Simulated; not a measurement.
# SeW2, a composed functional: a self-consistent calculation at fixed positions

Program: an electronic-structure code (development build), plane waves with its own PAW datasets. The cell is a known structure type with other elements put in, then strained and with its atoms displaced. It was generated, and needn't be a real material.

## Input

Lengths are in Å, energies in eV and positions fractional. Keys for the starting density, mixing and convergence are left out.

```yaml
crystal:
  lattice:
    - [-0.071018, 3.497925, 3.520829]
    - [3.221018, 0.106819, 3.342992]
    - [3.306895, 3.405965, 0.020943]
  atoms:
    - { symbol: Se, position: [0.023339, 0.000342, 0.994291] }
    - { symbol: W, position: [0.277575, 0.210274, 0.254055] }
    - { symbol: W, position: [0.758689, 0.769718, 0.741256] }
kpoints:
  mp_grid: { grid: [5, 5, 5], shift: [0.5, 0.5, 0.0] }
magnetization:
  spin_polarized: false
scf:
  occupations: { method: fermi_dirac, width: 0.0106 }
  lower_state_search: "off"
hamiltonian:
  pseudopotentials: { kind: paw }
  xc: { exchange: { b88: 0.1, rpw86: 0.9 }, correlation: vwn5 }
basis:
  ecutwfc: 420
```

## Result

- Free energy: -26616.4334 eV per cell, -8872.1445 eV per atom (its zero depends on the PAW datasets)
- Energy extrapolated to zero smearing: -26616.4320 eV per cell
- Valence electrons: 44
- k-points at the start of the run: 63
- Spin: not polarised

Electrons near each atom are the smooth valence density's integral over a sphere (radii in Å: Se 1.40, W 1.40). The spheres may overlap, only waves up to 11 Å⁻¹ are summed, and the values aren't ionic charges.

| Atom | Electrons |
|---|---|
| Se 1 | 15.01 |
| W 2 | 11.95 |
| W 3 | 11.95 |

Long-wave Fourier components of the smooth valence density, as its integral over the cell times exp(-iG·r), in electrons:

| h k l | d, Å | Re | Im |
|---|---|---|---|
| 1 0 0 | 4.021 | 11.3 | -1.71 |
| 1 1 1 | 3.910 | 10.7 | -1.34 |
| 0 0 1 | 3.884 | 11.7 | 0.43 |
| 0 1 0 | 3.752 | 15.7 | 0.19 |
| 1 1 0 | 3.414 | -4.89 | -0.91 |
| 1 0 1 | 3.394 | -4.76 | 0.34 |
| 0 1 1 | 3.297 | -4.33 | -0.85 |
| 2 1 1 | 2.481 | 20.4 | -4.13 |
| 1 0 -1 | 2.429 | 20.0 | -3.09 |
| 1 1 2 | 2.373 | 19.7 | -0.93 |
| 1 -1 0 | 2.357 | 19.0 | -3.09 |
| 0 1 -1 | 2.340 | 19.1 | 0.14 |
| 1 2 1 | 2.318 | 18.7 | -0.76 |
| 2 1 0 | 2.112 | 7.31 | -2.31 |

This state isn't known to be the ground state.
